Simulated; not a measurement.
# NaOCN, PBE: a self-consistent calculation at fixed positions

Program: an electronic-structure code (development build), plane waves with its own PAW datasets. The cell matches entry 1010310 of the Crystallography Open Database, at 0.984 times its volume per atom.

## Input

Lengths are in Å, energies in eV and positions fractional. Keys for the starting density, mixing and convergence are left out.

```yaml
crystal:
  lattice:
    - [1.168729, -3.358958, 0.0]
    - [0.0, 1.882803, -3.017214]
    - [4.242512, 3.358958, 0.0]
  atoms:
    - { symbol: Na, position: [0.5, 0.5, 0.5] }
    - { symbol: O, position: [0.92, 0.08, 0.76] }
    - { symbol: C, position: [0.995, 0.005, 0.985] }
    - { symbol: "N", position: [0.075, 0.925, 0.225] }
kpoints:
  mp_grid: { grid: [6, 6, 4], shift: [0.5, 0.5, 0.0] }
magnetization:
  spin_polarized: false
scf:
  occupations: { method: fermi_dirac }
  lower_state_search: "off"
hamiltonian:
  pseudopotentials: { kind: paw }
  xc: pbe
basis:
  ecutwfc: 420
```

## Result

- Free energy: -2689.6314 eV per cell, -672.4078 eV per atom (its zero depends on the PAW datasets)
- Energy extrapolated to zero smearing: -2689.6314 eV per cell
- Valence electrons: 24
- k-points at the start of the run: 45
- Spin: not polarised

Electrons near each atom are the smooth valence density's integral over a sphere (radii in Å: Na 1.40, O 0.95, C 1.06, N 1.02). The spheres may overlap, only waves up to 11 Å⁻¹ are summed, and the values aren't ionic charges.

| Atom | Electrons |
|---|---|
| Na 1 | 8.33 |
| O 2 | 6.18 |
| C 3 | 5.97 |
| N 4 | 5.33 |

Long-wave Fourier components of the smooth valence density, as its integral over the cell times exp(-iG·r), in electrons:

| h k l | d, Å | Re | Im |
|---|---|---|---|
| 0 0 1 | 5.006 | -3.74 | 1.14 |
| 0 1 0 | 3.017 | 2.51 | -0.64 |
| 1 0 0 | 3.017 | 2.51 | 0.64 |
| 1 -1 -1 | 3.017 | 2.51 | -0.64 |
| 0 1 1 | 2.850 | 12.8 | 1.08 |
| 1 0 -1 | 2.850 | 12.8 | -1.08 |
| 1 -1 0 | 2.850 | 12.8 | 1.08 |
| 0 0 2 | 2.503 | 1.12 | -0.26 |
| 1 -1 -2 | 2.381 | 5.11 | -0.97 |
| 0 1 -1 | 2.381 | 5.11 | -0.97 |
| 1 0 1 | 2.381 | 5.11 | 0.97 |
| 0 1 2 | 2.151 | -8.68 | 0.50 |
| 1 0 -2 | 2.151 | -8.68 | -0.50 |
| 1 -1 1 | 2.151 | -8.68 | 0.50 |

This state isn't known to be the ground state.
